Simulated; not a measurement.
# Zr8P5, r2SCAN: a self-consistent calculation at fixed positions

Program: an electronic-structure code (development build), plane waves with its own PAW datasets. The cell is a known structure type with other elements put in, then strained and with its atoms displaced. It was generated, and needn't be a real material.

## Input

Lengths are in Å, energies in eV and positions fractional. Keys for the starting density, mixing and convergence are left out.

```yaml
crystal:
  lattice:
    - [9.721483, 0.088586, -0.001899]
    - [0.030243, 3.307686, -0.086704]
    - [-2.268352, -0.187065, 6.116919]
  atoms:
    - { symbol: Zr, position: [0.503507, 0.498605, 0.138743] }
    - { symbol: P, position: [0.362813, 0.508549, 0.648598] }
    - { symbol: Zr, position: [0.786447, 0.490481, 0.615264] }
    - { symbol: Zr, position: [0.566185, 0.993904, 0.802024] }
    - { symbol: P, position: [0.791323, 0.502493, 0.975647] }
    - { symbol: Zr, position: [0.055999, 0.515912, 0.406422] }
    - { symbol: P, position: [0.978832, 0.008348, 0.611217] }
    - { symbol: Zr, position: [0.304061, 0.033987, 0.355631] }
    - { symbol: Zr, position: [0.781984, 0.015757, 0.236707] }
    - { symbol: Zr, position: [0.245122, 0.997551, 0.780878] }
    - { symbol: P, position: [0.587314, 0.01315, 0.441358] }
    - { symbol: P, position: [0.204422, 0.513459, 0.063357] }
    - { symbol: Zr, position: [0.997338, 0.989263, 0.004581] }
kpoints:
  mp_grid: { grid: [2, 5, 3], shift: [0.5, 0.0, 0.0] }
magnetization:
  spin_polarized: false
scf:
  occupations: { method: fermi_dirac, width: 0.0425 }
  lower_state_search: "off"
hamiltonian:
  pseudopotentials: { kind: paw }
  xc: r2scan
basis:
  ecutwfc: 500
```

## Result

- Free energy: -37363.9310 eV per cell, -2874.1485 eV per atom (its zero depends on the PAW datasets)
- Energy extrapolated to zero smearing: -37363.9010 eV per cell
- Valence electrons: 121
- k-points at the start of the run: 15
- Spin: not polarised

Electrons near each atom are the smooth valence density's integral over a sphere (radii in Å: Zr 1.40, P 1.39). The spheres may overlap, only waves up to 11 Å⁻¹ are summed, and the values aren't ionic charges.

| Atom | Electrons |
|---|---|
| Zr 1 | 10.38 |
| P 2 | 5.66 |
| Zr 3 | 10.72 |
| Zr 4 | 10.58 |
| P 5 | 5.50 |
| Zr 6 | 10.60 |
| P 7 | 5.56 |
| Zr 8 | 10.69 |
| Zr 9 | 10.75 |
| Zr 10 | 10.77 |
| P 11 | 5.36 |
| P 12 | 5.27 |
| Zr 13 | 10.59 |

Long-wave Fourier components of the smooth valence density, as its integral over the cell times exp(-iG·r), in electrons:

| h k l | d, Å | Re | Im |
|---|---|---|---|
| 1 0 0 | 9.114 | 1.76 | 0.77 |
| 1 0 -1 | 6.161 | -3.83 | 4.26 |
| 0 0 1 | 6.110 | -1.16 | -2.04 |
| 2 0 0 | 4.557 | -2.83 | 1.08 |
| 2 0 -1 | 4.473 | 6.13 | 0.41 |
| 1 0 1 | 4.415 | -1.85 | -0.95 |
| 0 1 0 | 3.304 | 11.3 | -1.04 |
| 1 0 -2 | 3.258 | 2.07 | -1.18 |
| 3 0 -1 | 3.200 | 4.86 | 7.38 |
| 2 0 1 | 3.164 | 10.6 | -5.24 |
| 1 -1 0 | 3.107 | -0.87 | -5.80 |
| 1 1 0 | 3.104 | -0.35 | -3.60 |
| 2 0 -2 | 3.081 | 5.63 | -1.54 |
| 0 0 2 | 3.055 | -5.54 | 0.87 |

This state isn't known to be the ground state.
